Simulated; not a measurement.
# Hf2O2S2, a composed functional: a self-consistent calculation at fixed positions

Program: an electronic-structure code (development build), plane waves with its own PAW datasets. The cell is a known structure type with other elements put in, then strained and with its atoms displaced. It was generated, and needn't be a real material.

## Input

Lengths are in Å, energies in eV and positions fractional. Keys for the starting density, mixing and convergence are left out.

```yaml
crystal:
  lattice:
    - [3.671551, -0.056634, 0.010814]
    - [-0.056634, 3.665378, -0.044718]
    - [0.018409, -0.076121, 6.246725]
  atoms:
    - { symbol: Hf, position: [0.958881, 0.48441, 0.184505] }
    - { symbol: Hf, position: [0.490625, 0.003038, 0.799049] }
    - { symbol: O, position: [0.003647, 0.0101, 0.97812] }
    - { symbol: O, position: [0.499822, 0.56659, 0.020717] }
    - { symbol: S, position: [0.987448, 0.497382, 0.663371] }
    - { symbol: S, position: [0.520868, 0.965108, 0.380794] }
kpoints:
  mp_grid: { grid: [5, 5, 3], shift: [0.5, 0.5, 0.0] }
magnetization:
  spin_polarized: false
scf:
  occupations: { method: fermi_dirac, width: 0.0336 }
  lower_state_search: "off"
hamiltonian:
  pseudopotentials: { kind: paw }
  xc:
    exchange: { pbe: { weight: 1.0, kappa: 1.182, mu: 0.2312 } }
    correlation: { pbe: { weight: 1.0, beta: 0.0623 } }
basis:
  ecutwfc: 420
```

## Result

- Free energy: -34460.3984 eV per cell, -5743.3997 eV per atom (its zero depends on the PAW datasets)
- Energy extrapolated to zero smearing: -34460.3984 eV per cell
- Valence electrons: 76
- k-points at the start of the run: 38
- Spin: not polarised

Electrons near each atom are the smooth valence density's integral over a sphere (radii in Å: Hf 1.40, O 0.95, S 1.32). The spheres may overlap, only waves up to 11 Å⁻¹ are summed, and the values aren't ionic charges.

| Atom | Electrons |
|---|---|
| Hf 1 | 23.99 |
| Hf 2 | 24.03 |
| O 3 | 5.82 |
| O 4 | 5.83 |
| S 5 | 5.50 |
| S 6 | 5.47 |

Long-wave Fourier components of the smooth valence density, as its integral over the cell times exp(-iG·r), in electrons:

| h k l | d, Å | Re | Im |
|---|---|---|---|
| 0 0 1 | 6.245 | 21.1 | 1.77 |
| 1 0 0 | 3.670 | -0.61 | 4.45 |
| 0 1 0 | 3.663 | 0.45 | 0.17 |
| 0 1 -1 | 3.194 | -1.41 | -29.9 |
| 1 0 1 | 3.172 | 7.41 | -26.2 |
| 1 0 -1 | 3.157 | -3.18 | 28.1 |
| 0 1 1 | 3.127 | -2.36 | 30.3 |
| 0 0 2 | 3.123 | -18.8 | -2.35 |
| 1 -1 0 | 2.634 | -27.5 | -1.33 |
| 1 1 0 | 2.554 | -26.0 | -8.34 |
| 1 -1 1 | 2.445 | -1.36 | -0.98 |
| 1 -1 -1 | 2.408 | -0.57 | 1.07 |
| 0 1 -2 | 2.405 | -0.04 | -21.7 |
| 1 0 2 | 2.385 | 4.58 | -21.7 |

This state isn't known to be the ground state.
